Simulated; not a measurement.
# SCu, a composed functional: a self-consistent calculation at fixed positions

Program: an electronic-structure code (development build), plane waves with its own PAW datasets. The system is an isolated atom, molecule or cluster in a periodic box.

## Input

Lengths are in Å, energies in eV and positions fractional. Keys for the starting density, mixing and convergence are left out.

```yaml
crystal:
  lattice:
    - [10.557931, 0.0, 0.0]
    - [0.0, 10.161705, 0.0]
    - [0.0, 0.0, 10.060473]
  atoms:
    - { symbol: S, position: [0.039766, 0.938265, 0.560886] }
    - { symbol: Cu, position: [0.19398, 0.051593, 0.705354] }
kpoints:
  mp_grid: { grid: [1, 1, 1], shift: [0.0, 0.0, 0.0] }
magnetization:
  spin_polarized: false
scf:
  occupations: { method: fermi_dirac, width: 0.0359 }
  lower_state_search: "off"
hamiltonian:
  pseudopotentials: { kind: paw }
  xc: { exchange: { slater: 0.61, rpw86: 0.39 }, correlation: pbesol }
basis:
  ecutwfc: 420
```

## Result

- Free energy: -7454.2870 eV per cell, -3727.1435 eV per atom (its zero depends on the PAW datasets)
- Energy extrapolated to zero smearing: -7454.2466 eV per cell
- Valence electrons: 25
- k-points at the start of the run: 1
- Spin: not polarised

Electrons near each atom are the smooth valence density's integral over a sphere (radii in Å: S 1.32, Cu 1.40). The spheres may overlap, only waves up to 11 Å⁻¹ are summed, and the values aren't ionic charges.

| Atom | Electrons |
|---|---|
| S 1 | 4.86 |
| Cu 2 | 17.93 |

Long-wave Fourier components of the smooth valence density, as its integral over the cell times exp(-iG·r), in electrons:

| h k l | d, Å | Re | Im |
|---|---|---|---|
| 1 0 0 | 10.558 | 12.0 | -18.6 |
| 0 1 0 | 10.162 | 22.7 | -3.59 |
| 0 0 1 | 10.060 | -10.5 | 19.7 |
| 1 1 0 | 7.322 | 5.95 | -17.1 |
| 1 -1 0 | 7.322 | 15.4 | -17.1 |
| 1 0 1 | 7.283 | 10.0 | 13.9 |
| 1 0 -1 | 7.283 | -23.0 | -1.98 |
| 0 1 1 | 7.149 | -4.67 | 17.8 |
| 0 1 -1 | 7.149 | -13.9 | -18.3 |
| 1 1 1 | 5.920 | 11.8 | 6.75 |
| 1 1 -1 | 5.920 | -21.1 | 1.87 |
| 1 -1 1 | 5.920 | 7.41 | 18.5 |
| 1 -1 -1 | 5.920 | -20.8 | -5.43 |
| 2 0 0 | 5.279 | -8.91 | -13.4 |

This state isn't known to be the ground state.
